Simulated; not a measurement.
# Zn2CaSb2, PBE with spin-orbit coupling: a self-consistent calculation at fixed positions

Program: an electronic-structure code (development build), plane waves with its own PAW datasets. The cell matches entry 7221359 of the Crystallography Open Database, at 1.012 times its volume per atom.

## Input

Lengths are in Å, energies in eV and positions fractional. Keys for the starting density, mixing and convergence are left out.

```yaml
crystal:
  lattice:
    - [4.45930644, 0.0, 0.0]
    - [-2.22965322, 3.86187385, 0.0]
    - [0.0, 0.0, 7.49476768]
  atoms:
    - { symbol: Zn, position: [0.3333, 0.6667, 0.6307] }
    - { symbol: Zn, position: [0.6667, 0.3333, 0.3693] }
    - { symbol: Ca, position: [0.0, 0.0, 0.0] }
    - { symbol: Sb, position: [0.3333, 0.6667, 0.2571] }
    - { symbol: Sb, position: [0.6667, 0.3333, 0.7429] }
kpoints:
  mp_grid: { grid: [5, 5, 3], shift: [0.0, 0.0, 0.5] }
magnetization:
  noncollinear: true
  spin_orbit: true
scf:
  occupations: { method: fermi_dirac, width: 0.1352 }
hamiltonian:
  pseudopotentials: { kind: paw_fr }
  xc: pbe
basis:
  ecutwfc: 420
```

## Result

- Free energy: -21431.1201 eV per cell, -4286.2240 eV per atom (its zero depends on the PAW datasets)
- Energy extrapolated to zero smearing: -21431.1041 eV per cell
- Valence electrons: 64
- k-points at the start of the run: 24
- Spin: spinor wavefunctions, with every site's spin moment under 0.01 μB

Electrons near each atom are the smooth valence density's integral over a sphere (radii in Å: Zn 1.40, Ca 1.40, Sb 1.40). The spheres may overlap, only waves up to 11 Å⁻¹ are summed, and the values aren't ionic charges.

| Atom | Electrons |
|---|---|
| Zn 1 | 11.20 |
| Zn 2 | 11.20 |
| Ca 3 | 8.43 |
| Sb 4 | 13.27 |
| Sb 5 | 13.27 |

Long-wave Fourier components of the smooth valence density, as its integral over the cell times exp(-iG·r), in electrons:

| h k l | d, Å | Re | Im |
|---|---|---|---|
| 0 0 1 | 7.495 | -7.65 | 0.00 |
| 0 1 0 | 3.862 | -13.5 | 0.00 |
| 1 0 0 | 3.862 | -13.5 | 0.00 |
| 1 -1 0 | 3.862 | -13.5 | 0.00 |
| 0 0 2 | 3.747 | -15.7 | 0.00 |
| 0 1 1 | 3.433 | 18.4 | 0.00 |
| 0 1 -1 | 3.433 | 7.01 | 0.00 |
| 1 0 1 | 3.433 | 7.01 | 0.00 |
| 1 0 -1 | 3.433 | 18.4 | 0.00 |
| 1 -1 1 | 3.433 | 18.4 | 0.00 |
| 1 -1 -1 | 3.433 | 7.02 | 0.00 |
| 0 1 2 | 2.689 | 26.1 | 0.00 |
| 0 1 -2 | 2.689 | 1.28 | 0.00 |
| 1 0 2 | 2.689 | 1.28 | 0.00 |

This state isn't known to be the ground state.
